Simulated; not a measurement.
# Ti2As2Se2, r2SCAN: a self-consistent calculation at fixed positions

Program: an electronic-structure code (development build), plane waves with its own PAW datasets. The cell is a known structure type with other elements put in, then strained and with its atoms displaced. It was generated, and needn't be a real material.

## Input

Lengths are in Å, energies in eV and positions fractional. Keys for the starting density, mixing and convergence are left out.

```yaml
crystal:
  lattice:
    - [0.065905, 5.018901, 0.09272]
    - [3.56996, 0.044861, 0.047635]
    - [1.732649, 2.418885, -5.970865]
  atoms:
    - { symbol: Ti, position: [0.12314, 0.619316, 0.758536] }
    - { symbol: Ti, position: [0.888126, 0.376874, 0.231582] }
    - { symbol: As, position: [0.246498, 0.995806, 0.993127] }
    - { symbol: As, position: [0.736377, 0.990813, 0.005647] }
    - { symbol: Se, position: [0.290319, 0.293362, 0.413612] }
    - { symbol: Se, position: [0.700846, 0.710062, 0.583735] }
kpoints:
  mp_grid: { grid: [4, 5, 3], shift: [0.5, 0.5, 0.5] }
magnetization:
  spin_polarized: false
scf:
  occupations: { method: fermi_dirac }
  lower_state_search: "off"
hamiltonian:
  pseudopotentials: { kind: paw }
  xc: r2scan
basis:
  ecutwfc: 500
```

## Result

- Free energy: -25699.6346 eV per cell, -4283.2724 eV per atom (its zero depends on the PAW datasets)
- Energy extrapolated to zero smearing: -25699.6150 eV per cell
- Valence electrons: 86
- k-points at the start of the run: 30
- Spin: not polarised

Electrons near each atom are the smooth valence density's integral over a sphere (radii in Å: Ti 1.40, As 1.40, Se 1.40). The spheres may overlap, only waves up to 11 Å⁻¹ are summed, and the values aren't ionic charges.

| Atom | Electrons |
|---|---|
| Ti 1 | 10.94 |
| Ti 2 | 10.95 |
| As 3 | 14.39 |
| As 4 | 14.32 |
| Se 5 | 15.07 |
| Se 6 | 15.06 |

Long-wave Fourier components of the smooth valence density, as its integral over the cell times exp(-iG·r), in electrons:

| h k l | d, Å | Re | Im |
|---|---|---|---|
| 0 0 1 | 6.036 | 3.74 | -0.05 |
| 1 0 0 | 4.693 | 5.81 | -0.74 |
| 1 0 1 | 4.572 | 7.30 | -0.29 |
| 0 1 0 | 3.447 | 4.09 | 0.84 |
| 0 1 1 | 3.397 | 3.43 | 0.50 |
| 1 0 -1 | 3.196 | 5.91 | 0.87 |
| 1 0 2 | 3.084 | 7.70 | 0.51 |
| 0 0 2 | 3.018 | 16.3 | -0.56 |
| 1 1 1 | 2.942 | 7.09 | 0.43 |
| 1 -1 0 | 2.874 | 6.91 | 1.47 |
| 0 1 -1 | 2.706 | 41.4 | 0.28 |
| 1 1 0 | 2.691 | -19.1 | -0.36 |
| 0 1 2 | 2.635 | 40.2 | 1.57 |
| 1 1 2 | 2.600 | -17.7 | -0.56 |

This state isn't known to be the ground state.
